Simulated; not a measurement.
# Bi2Li2, PBE: a self-consistent calculation at fixed positions

Program: an electronic-structure code (development build), plane waves with its own PAW datasets. The cell is a crystal's, with a point defect. It was generated, and needn't be a real material.

## Input

Lengths are in Å, energies in eV and positions fractional. Keys for the starting density, mixing and convergence are left out.

```yaml
crystal:
  lattice:
    - [7.497818, 0.123423, -0.020279]
    - [0.061711, 3.525552, -0.060533]
    - [-0.01014, -0.060533, 3.575203]
  atoms:
    - { symbol: Bi, position: [0.215723, 0.454329, 0.511323] }
    - { symbol: Li, position: [0.783445, 0.52698, 0.501236] }
    - { symbol: Li, position: [0.003365, 0.928589, 0.007821] }
    - { symbol: Bi, position: [0.505017, 0.030884, 0.981874] }
kpoints:
  mp_grid: { grid: [3, 5, 5], shift: [0.5, 0.5, 0.5] }
magnetization:
  spin_polarized: false
scf:
  occupations: { method: fermi_dirac, width: 0.12 }
  lower_state_search: "off"
hamiltonian:
  pseudopotentials: { kind: paw }
  xc: pbe
basis:
  ecutwfc: 420
```

## Result

- Free energy: -25202.7953 eV per cell, -6300.6988 eV per atom (its zero depends on the PAW datasets)
- Energy extrapolated to zero smearing: -25202.7378 eV per cell
- Valence electrons: 36
- k-points at the start of the run: 38
- Spin: not polarised

Electrons near each atom are the smooth valence density's integral over a sphere (radii in Å: Bi 1.40, Li 1.40). The spheres may overlap, only waves up to 11 Å⁻¹ are summed, and the values aren't ionic charges.

| Atom | Electrons |
|---|---|
| Bi 1 | 12.87 |
| Li 2 | 2.49 |
| Li 3 | 2.63 |
| Bi 4 | 12.81 |

Long-wave Fourier components of the smooth valence density, as its integral over the cell times exp(-iG·r), in electrons:

| h k l | d, Å | Re | Im |
|---|---|---|---|
| 1 0 0 | 7.494 | -7.24 | -10.0 |
| 2 0 0 | 3.747 | 1.07 | -4.01 |
| 0 0 1 | 3.574 | -0.04 | 1.64 |
| 0 1 0 | 3.522 | 0.02 | -3.20 |
| 1 0 -1 | 3.232 | -9.28 | 7.57 |
| 1 1 0 | 3.230 | -11.3 | 8.38 |
| 1 0 1 | 3.220 | -8.18 | 5.72 |
| 1 -1 0 | 3.147 | -6.01 | 4.23 |
| 2 1 0 | 2.611 | 14.4 | 2.42 |
| 2 0 -1 | 2.592 | 15.5 | 1.34 |
| 2 0 1 | 2.580 | 15.9 | 1.78 |
| 0 1 -1 | 2.552 | 15.3 | 0.84 |
| 2 -1 0 | 2.524 | 15.6 | 0.54 |
| 3 0 0 | 2.498 | -9.25 | 4.08 |

This state isn't known to be the ground state.
